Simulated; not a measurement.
# O6NbLaBa2, a composed functional: a self-consistent calculation at fixed positions

Program: an electronic-structure code (development build), plane waves with its own PAW datasets. The cell is strained, with displaced atoms. It was generated, and needn't be a real material.

## Input

Lengths are in Å, energies in eV and positions fractional. Keys for the starting density, mixing and convergence are left out.

```yaml
crystal:
  lattice:
    - [3.122366, 3.134712, 4.374417]
    - [3.108006, -3.057834, 4.330157]
    - [3.258874, 3.072319, -4.388973]
  atoms:
    - { symbol: O, position: [0.269838, 0.622502, 0.31662] }
    - { symbol: O, position: [0.745998, 0.422825, 0.719338] }
    - { symbol: Nb, position: [0.499587, 0.481976, 0.973672] }
    - { symbol: La, position: [0.971324, 0.512026, 0.487388] }
    - { symbol: Ba, position: [0.774928, 0.956606, 0.180109] }
    - { symbol: Ba, position: [0.200316, 0.017682, 0.711699] }
    - { symbol: O, position: [0.259448, 0.996349, 0.217457] }
    - { symbol: O, position: [0.23942, 0.559679, 0.84829] }
    - { symbol: O, position: [0.698406, 0.074431, 0.828175] }
    - { symbol: O, position: [0.777811, 0.44378, 0.194126] }
kpoints:
  mp_grid: { grid: [4, 4, 4], shift: [0.5, 0.5, 0.5] }
magnetization:
  spin_polarized: false
scf:
  occupations: { method: cold, width: 0.0415 }
  lower_state_search: "off"
hamiltonian:
  pseudopotentials: { kind: paw }
  xc:
    exchange: { pbe: { weight: 1.0, kappa: 0.792, mu: 0.1469 } }
    correlation: pbe
basis:
  ecutwfc: 420
```

## Result

- Free energy: -25814.0653 eV per cell, -2581.4065 eV per atom (its zero depends on the PAW datasets)
- Energy extrapolated to zero smearing: -25814.0653 eV per cell
- Valence electrons: 80
- k-points at the start of the run: 32
- Spin: not polarised

Electrons near each atom are the smooth valence density's integral over a sphere (radii in Å: O 0.95, Nb 1.40, La 1.40, Ba 1.40). The spheres may overlap, only waves up to 11 Å⁻¹ are summed, and the values aren't ionic charges.

| Atom | Electrons |
|---|---|
| O 1 | 5.65 |
| O 2 | 5.68 |
| Nb 3 | 12.42 |
| La 4 | 8.37 |
| Ba 5 | 7.35 |
| Ba 6 | 7.43 |
| O 7 | 5.59 |
| O 8 | 5.80 |
| O 9 | 5.76 |
| O 10 | 5.64 |

Long-wave Fourier components of the smooth valence density, as its integral over the cell times exp(-iG·r), in electrons:

| h k l | d, Å | Re | Im |
|---|---|---|---|
| 0 0 1 | 5.212 | 9.17 | 0.41 |
| 1 0 0 | 5.091 | -1.09 | 1.11 |
| 1 1 0 | 5.090 | 13.4 | -1.37 |
| 0 1 -1 | 5.023 | -7.35 | -0.53 |
| 1 0 1 | 4.449 | -15.6 | 1.36 |
| 0 1 0 | 4.428 | -12.8 | -0.62 |
| 1 1 -1 | 4.380 | 15.2 | 3.79 |
| 1 1 1 | 3.183 | 7.22 | 8.32 |
| 1 0 -1 | 3.158 | -8.96 | 4.73 |
| 0 1 -2 | 3.133 | -8.80 | 8.91 |
| 2 1 0 | 3.111 | -11.4 | -6.79 |
| 1 -1 1 | 3.096 | 8.21 | 3.60 |
| 1 2 -1 | 3.072 | -13.5 | -2.66 |
| 0 1 1 | 2.711 | 3.95 | -3.55 |

This state isn't known to be the ground state.
